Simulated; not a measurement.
# F6Cs2MnK, PBE: a self-consistent calculation at fixed positions

Program: an electronic-structure code (development build), plane waves with its own PAW datasets. The cell matches entry 1522260 of the Crystallography Open Database, at 1.039 times its volume per atom.

## Input

Lengths are in Å, energies in eV and positions fractional. Keys for the starting density, mixing and convergence are left out.

```yaml
crystal:
  lattice:
    - [0.0, 6.20469, 0.0]
    - [6.20469, 0.0, 0.0]
    - [3.102345, 3.102345, -4.548181]
  atoms:
    - { symbol: F, position: [0.218, 0.218, 0.564] }
    - { symbol: F, position: [0.782, 0.782, 0.436] }
    - { symbol: F, position: [0.21, 0.21, 0.0] }
    - { symbol: F, position: [0.21, 0.79, 0.0] }
    - { symbol: F, position: [0.79, 0.79, 0.0] }
    - { symbol: F, position: [0.79, 0.21, 0.0] }
    - { symbol: Cs, position: [0.25, 0.75, 0.5] }
    - { symbol: Cs, position: [0.75, 0.25, 0.5] }
    - { symbol: Mn, position: [0.0, 0.0, 0.0] }
    - { symbol: K, position: [0.5, 0.5, 0.0] }
kpoints:
  mp_grid: { grid: [4, 4, 4], shift: [0.0, 0.0, 0.0] }
magnetization:
  spin_polarized: false
scf:
  occupations: { method: tetrahedron }
  lower_state_search: "off"
hamiltonian:
  pseudopotentials: { kind: paw }
  xc: pbe
total_charge: 1
basis:
  ecutwfc: 420
```

## Result

- Free energy: -21642.6572 eV per cell, -2164.2657 eV per atom (its zero depends on the PAW datasets)
- Valence electrons: 83
- k-points at the start of the run: 13
- Spin: not polarised

Electrons near each atom are the smooth valence density's integral over a sphere (radii in Å: F 0.96, Cs 1.40, Mn 1.40, K 1.40). The spheres may overlap, only waves up to 11 Å⁻¹ are summed, and the values aren't ionic charges.

| Atom | Electrons |
|---|---|
| F 1 | 6.64 |
| F 2 | 6.64 |
| F 3 | 6.68 |
| F 4 | 6.68 |
| F 5 | 6.68 |
| F 6 | 6.68 |
| Cs 7 | 6.67 |
| Cs 8 | 6.67 |
| Mn 9 | 15.63 |
| K 10 | 7.88 |

Long-wave Fourier components of the smooth valence density, as its integral over the cell times exp(-iG·r), in electrons:

| h k l | d, Å | Re | Im |
|---|---|---|---|
| 0 1 0 | 5.126 | 14.7 | 0.00 |
| 0 1 1 | 5.126 | 14.7 | 0.00 |
| 1 0 0 | 5.126 | 14.7 | 0.00 |
| 1 0 1 | 5.126 | 14.7 | 0.00 |
| 0 0 1 | 4.548 | 21.7 | 0.00 |
| 1 1 1 | 4.387 | 22.4 | 0.00 |
| 1 -1 0 | 4.387 | 22.4 | 0.00 |
| 1 1 0 | 3.158 | 13.3 | 0.00 |
| 1 1 2 | 3.158 | 13.3 | 0.00 |
| 1 -1 1 | 3.158 | 13.3 | 0.00 |
| 1 -1 -1 | 3.158 | 13.3 | 0.00 |
| 0 2 1 | 3.102 | 13.6 | 0.00 |
| 2 0 1 | 3.102 | 13.6 | 0.00 |
| 0 1 2 | 2.724 | 4.15 | 0.00 |

This state isn't known to be the ground state.
